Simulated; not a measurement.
# Cr2P2O6H2Re, PBE: a self-consistent calculation at fixed positions

Program: an electronic-structure code (development build), plane waves with its own PAW datasets. The cell is a crystal's, with a point defect. It was generated, and needn't be a real material.

## Input

Lengths are in Å, energies in eV and positions fractional. Keys for the starting density, mixing and convergence are left out.

```yaml
crystal:
  lattice:
    - [4.612273, 0.046556, 3.993527]
    - [3.420809, -6.142019, 0.014319]
    - [2.311171, 0.000336, -3.916894]
  atoms:
    - { symbol: Cr, position: [0.770647, 0.254042, 0.863854], spin: 3.0 }
    - { symbol: Cr, position: [0.027448, 0.728462, 0.595408], spin: 3.0 }
    - { symbol: P, position: [0.332794, 0.302381, 0.22419] }
    - { symbol: P, position: [0.665234, 0.674997, 0.069662] }
    - { symbol: O, position: [0.573364, 0.153431, 0.164244] }
    - { symbol: O, position: [0.737478, 0.853681, 0.815313] }
    - { symbol: O, position: [0.146656, 0.442899, 0.976493] }
    - { symbol: O, position: [0.59402, 0.558697, 0.900929] }
    - { symbol: O, position: [0.410515, 0.38319, 0.49744] }
    - { symbol: O, position: [0.781152, 0.606401, 0.377353] }
    - { symbol: H, position: [0.277796, 0.140776, 0.406819] }
    - { symbol: H, position: [0.391544, 0.903753, 0.975501] }
    - { symbol: Re, position: [0.185549, 0.054057, 0.717809], spin: 2.0 }
kpoints:
  mp_grid: { grid: [4, 3, 4], shift: [0.5, 0.5, 0.5] }
magnetization:
  spin_polarized: true
scf:
  occupations: { method: gaussian, width: 0.1238 }
hamiltonian:
  pseudopotentials: { kind: paw }
  xc: pbe
basis:
  ecutwfc: 420
```

## Result

- Free energy: -22559.6385 eV per cell, -1735.3568 eV per atom (its zero depends on the PAW datasets)
- Energy extrapolated to zero smearing: -22559.6244 eV per cell
- Valence electrons: 91
- k-points at the start of the run: 24
- Spin: collinear
- Total spin moment of the cell: about 5.0 μB

Electrons near each atom are the smooth valence density's integral over a sphere (radii in Å: Cr 1.40, P 1.39, O 0.95, H 0.66, Re 1.40). The spheres may overlap, only waves up to 11 Å⁻¹ are summed, and the values aren't ionic charges. The spin moments are the program's own, from other spheres that don't overlap.

| Atom | Electrons | Spin moment, μB |
|---|---|---|
| Cr 1 | 12.93 | 2.99 |
| Cr 2 | 12.84 | 3.12 |
| P 3 | 9.78 | 0.00 |
| P 4 | 9.81 | 0.01 |
| O 5 | 5.81 | 0.00 |
| O 6 | 5.64 | -0.04 |
| O 7 | 6.17 | 0.00 |
| O 8 | 6.06 | 0.00 |
| O 9 | 5.83 | -0.03 |
| O 10 | 6.10 | 0.02 |
| H 11 | 0.90 | -0.01 |
| H 12 | 0.97 | -0.02 |
| Re 13 | 13.71 | -0.49 |

Long-wave Fourier components of the smooth valence density, as its integral over the cell times exp(-iG·r), in electrons:

| h k l | d, Å | Re | Im |
|---|---|---|---|
| 0 1 0 | 6.165 | -3.84 | -5.15 |
| 1 0 0 | 5.429 | 3.64 | 6.29 |
| 1 1 0 | 5.364 | -1.52 | 5.09 |
| 0 0 1 | 4.210 | 4.21 | 21.5 |
| 0 1 1 | 4.202 | -3.60 | -2.62 |
| 1 0 -1 | 3.942 | -10.0 | -1.10 |
| 1 -1 0 | 3.416 | 6.76 | -16.9 |
| 1 2 0 | 3.367 | -1.22 | -18.2 |
| 1 -1 -1 | 3.333 | -11.4 | 16.3 |
| 1 1 1 | 3.313 | 9.39 | 2.14 |
| 1 1 -1 | 3.310 | -3.86 | -19.2 |
| 0 2 0 | 3.083 | -8.60 | -7.51 |
| 0 1 -1 | 3.031 | 1.54 | -18.4 |
| 0 2 1 | 3.022 | -0.36 | 0.03 |

This state isn't known to be the ground state.
